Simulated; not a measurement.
# Pt4Cd2Sr4, r2SCAN: a self-consistent calculation at fixed positions

Program: an electronic-structure code (development build), plane waves with its own PAW datasets. The cell is strained, with displaced atoms. It was generated, and needn't be a real material.

## Input

Lengths are in Å, energies in eV and positions fractional. Keys for the starting density, mixing and convergence are left out.

```yaml
crystal:
  lattice:
    - [2.176403, 2.870167, 4.458717]
    - [4.429232, -5.782202, -0.010883]
    - [2.262271, 2.919288, -4.533065]
  atoms:
    - { symbol: Pt, position: [0.145681, 0.380943, 0.141734] }
    - { symbol: Pt, position: [0.609445, 0.887717, 0.57868] }
    - { symbol: Pt, position: [0.396525, 0.115894, 0.363824] }
    - { symbol: Pt, position: [0.860479, 0.584072, 0.884926] }
    - { symbol: Cd, position: [0.001758, 0.979385, 0.029432] }
    - { symbol: Cd, position: [0.50291, 0.53659, 0.497465] }
    - { symbol: Sr, position: [0.925941, 0.265265, 0.567513] }
    - { symbol: Sr, position: [0.457515, 0.761327, 0.047661] }
    - { symbol: Sr, position: [0.555953, 0.271945, 0.963026] }
    - { symbol: Sr, position: [0.080371, 0.746147, 0.459797] }
kpoints:
  mp_grid: { grid: [4, 3, 3], shift: [0.0, 0.0, 0.5] }
magnetization:
  spin_polarized: false
scf:
  occupations: { method: fermi_dirac }
  lower_state_search: "off"
hamiltonian:
  pseudopotentials: { kind: paw }
  xc: r2scan
basis:
  ecutwfc: 500
```

## Result

- Free energy: -80910.5005 eV per cell, -8091.0501 eV per atom (its zero depends on the PAW datasets)
- Energy extrapolated to zero smearing: -80910.4308 eV per cell
- Valence electrons: 152
- k-points at the start of the run: 19
- Spin: not polarised

Electrons near each atom are the smooth valence density's integral over a sphere (radii in Å: Pt 1.40, Cd 1.40, Sr 1.40). The spheres may overlap, only waves up to 11 Å⁻¹ are summed, and the values aren't ionic charges.

| Atom | Electrons |
|---|---|
| Pt 1 | 17.10 |
| Pt 2 | 17.18 |
| Pt 3 | 17.14 |
| Pt 4 | 17.11 |
| Cd 5 | 18.90 |
| Cd 6 | 19.13 |
| Sr 7 | 8.16 |
| Sr 8 | 8.15 |
| Sr 9 | 8.17 |
| Sr 10 | 8.14 |

Long-wave Fourier components of the smooth valence density, as its integral over the cell times exp(-iG·r), in electrons:

| h k l | d, Å | Re | Im |
|---|---|---|---|
| 0 1 0 | 7.033 | -2.70 | 3.50 |
| 0 0 1 | 5.604 | -2.34 | -8.99 |
| 1 0 0 | 5.486 | -5.99 | 0.60 |
| 0 1 -1 | 4.889 | 15.6 | 1.53 |
| 1 -1 0 | 4.841 | 15.6 | 1.03 |
| 1 0 -1 | 4.495 | 69.2 | -2.07 |
| 0 1 1 | 4.007 | -14.7 | -10.5 |
| 1 1 0 | 3.946 | -12.9 | -4.42 |
| 1 -1 -1 | 3.802 | 3.20 | -4.84 |
| 1 1 -1 | 3.773 | -4.48 | -0.36 |
| 1 -1 1 | 3.539 | 7.23 | -14.0 |
| 1 0 1 | 3.522 | 9.75 | 0.31 |
| 0 2 0 | 3.517 | 16.5 | 1.78 |
| 0 2 -1 | 3.292 | 1.56 | 8.57 |

This state isn't known to be the ground state.
